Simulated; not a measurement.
# Ga4Mn4Co2Cl4, r2SCAN: a self-consistent calculation at fixed positions

Program: an electronic-structure code (development build), plane waves with its own PAW datasets. The cell is a stack of two films. It was generated, and needn't be a real material.

## Input

Lengths are in Å, energies in eV and positions fractional. Keys for the starting density, mixing and convergence are left out.

```yaml
crystal:
  lattice:
    - [3.890957, -0.10949, -0.016063]
    - [-1.850656, -3.25582, 0.062014]
    - [-0.076547, -0.297033, 19.186571]
  atoms:
    - { symbol: Ga, position: [0.56962, 0.026016, 0.026052] }
    - { symbol: Ga, position: [0.195076, 0.321155, 0.24402] }
    - { symbol: Ga, position: [0.901429, 0.687519, 0.129866] }
    - { symbol: Ga, position: [0.534103, 0.998459, 0.328376] }
    - { symbol: Mn, position: [0.156761, 0.339382, 0.072055] }
    - { symbol: Mn, position: [0.819261, 0.645121, 0.282155] }
    - { symbol: Co, position: [0.477899, 0.966121, 0.189228] }
    - { symbol: Co, position: [0.151583, 0.34614, 0.382932] }
    - { symbol: Mn, position: [0.602549, 0.298782, 0.573623] }
    - { symbol: Mn, position: [0.643786, 0.296517, 0.857936] }
    - { symbol: Cl, position: [0.30505, 0.667548, 0.641624] }
    - { symbol: Cl, position: [0.274703, 0.662665, 0.909466] }
    - { symbol: Cl, position: [0.995706, 0.929391, 0.506531] }
    - { symbol: Cl, position: [0.982972, 0.939072, 0.7702] }
kpoints:
  mp_grid: { grid: [5, 5, 1], shift: [0.5, 0.0, 0.0] }
magnetization:
  spin_polarized: false
scf:
  occupations: { method: methfessel_paxton, width: 0.1037 }
  lower_state_search: "off"
hamiltonian:
  pseudopotentials: { kind: paw }
  xc: r2scan
basis:
  ecutwfc: 500
```

## Result

- Free energy: -45368.1630 eV per cell, -3240.5831 eV per atom (its zero depends on the PAW datasets)
- Energy extrapolated to zero smearing: -45368.1617 eV per cell
- Valence electrons: 174
- k-points at the start of the run: 13
- Spin: not polarised

Electrons near each atom are the smooth valence density's integral over a sphere (radii in Å: Ga 1.40, Mn 1.40, Co 1.39, Cl 1.28). The spheres may overlap, only waves up to 11 Å⁻¹ are summed, and the values aren't ionic charges.

| Atom | Electrons |
|---|---|
| Ga 1 | 12.22 |
| Ga 2 | 12.71 |
| Ga 3 | 12.44 |
| Ga 4 | 12.63 |
| Mn 5 | 14.76 |
| Mn 6 | 14.99 |
| Co 7 | 16.87 |
| Co 8 | 16.39 |
| Mn 9 | 14.01 |
| Mn 10 | 14.05 |
| Cl 11 | 6.19 |
| Cl 12 | 6.30 |
| Cl 13 | 6.22 |
| Cl 14 | 6.14 |

Long-wave Fourier components of the smooth valence density, as its integral over the cell times exp(-iG·r), in electrons:

| h k l | d, Å | Re | Im |
|---|---|---|---|
| 0 0 1 | 19.178 | 11.5 | -49.3 |
| 0 0 2 | 9.589 | -15.9 | -4.52 |
| 0 0 3 | 6.393 | -0.76 | 14.6 |
| 0 0 4 | 4.795 | -17.2 | -32.6 |
| 0 0 5 | 3.836 | 4.09 | -5.94 |
| 1 0 0 | 3.437 | -11.2 | -1.14 |
| 1 0 1 | 3.388 | -14.8 | -3.90 |
| 1 0 -1 | 3.378 | 6.59 | 8.03 |
| 0 1 0 | 3.305 | 0.80 | -20.8 |
| 0 1 1 | 3.275 | 10.2 | 1.25 |
| 1 -1 0 | 3.270 | -16.7 | -0.61 |
| 1 0 2 | 3.244 | -1.31 | 0.27 |
| 0 1 -1 | 3.240 | 1.72 | 8.55 |
| 1 -1 -1 | 3.236 | -27.9 | 5.26 |

This state isn't known to be the ground state.
